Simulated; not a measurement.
# Sc2Si2Sm2, r2SCAN: a self-consistent calculation at fixed positions

Program: an electronic-structure code (development build), plane waves with its own PAW datasets. The cell is strained, with displaced atoms. It was generated, and needn't be a real material.

## Input

Lengths are in Å, energies in eV and positions fractional. Keys for the starting density, mixing and convergence are left out.

```yaml
crystal:
  lattice:
    - [-0.001969, 4.225633, 0.004782]
    - [4.252998, -0.001969, 0.008682]
    - [2.10964, 2.103089, -7.841349]
  atoms:
    - { symbol: Sc, position: [0.520345, 0.051081, 0.001994] }
    - { symbol: Sc, position: [0.996132, 0.483205, 0.992734] }
    - { symbol: Si, position: [0.139224, 0.115659, 0.757666] }
    - { symbol: Si, position: [0.927548, 0.876259, 0.252559] }
    - { symbol: Sm, position: [0.291499, 0.334892, 0.351701] }
    - { symbol: Sm, position: [0.674003, 0.691783, 0.664213] }
kpoints:
  mp_grid: { grid: [5, 5, 3], shift: [0.5, 0.0, 0.0] }
magnetization:
  spin_polarized: false
scf:
  occupations: { method: fermi_dirac }
  lower_state_search: standard
hamiltonian:
  pseudopotentials: { kind: paw }
  xc: r2scan
basis:
  ecutwfc: 500
```

## Result

- Free energy: -22068.8388 eV per cell, -3678.1398 eV per atom (its zero depends on the PAW datasets)
- Energy extrapolated to zero smearing: -22068.6394 eV per cell
- Valence electrons: 62
- k-points at the start of the run: 38
- Spin: not polarised

Electrons near each atom are the smooth valence density's integral over a sphere (radii in Å: Sc 1.40, Si 1.40, Sm 1.40). The spheres may overlap, only waves up to 11 Å⁻¹ are summed, and the values aren't ionic charges.

| Atom | Electrons |
|---|---|
| Sc 1 | 9.61 |
| Sc 2 | 9.61 |
| Si 3 | 3.42 |
| Si 4 | 3.38 |
| Sm 5 | 13.71 |
| Sm 6 | 13.71 |

Long-wave Fourier components of the smooth valence density, as its integral over the cell times exp(-iG·r), in electrons:

| h k l | d, Å | Re | Im |
|---|---|---|---|
| 0 0 1 | 7.848 | 4.17 | 1.12 |
| 0 1 0 | 4.109 | -6.89 | -2.40 |
| 0 1 1 | 4.101 | -8.61 | -2.30 |
| 1 0 0 | 4.083 | -4.62 | -0.42 |
| 1 0 1 | 4.078 | -10.1 | 0.22 |
| 0 0 2 | 3.924 | 2.88 | 1.65 |
| 0 1 -1 | 3.307 | 16.4 | -3.21 |
| 0 1 2 | 3.294 | 16.1 | -6.99 |
| 1 0 -1 | 3.291 | 16.4 | 3.88 |
| 1 0 2 | 3.284 | 16.6 | 2.59 |
| 1 -1 0 | 2.999 | 6.77 | 2.05 |
| 1 1 1 | 2.996 | 7.53 | 0.73 |
| 1 1 0 | 2.803 | -21.9 | 1.45 |
| 1 -1 1 | 2.803 | -19.6 | -1.85 |

This state isn't known to be the ground state.
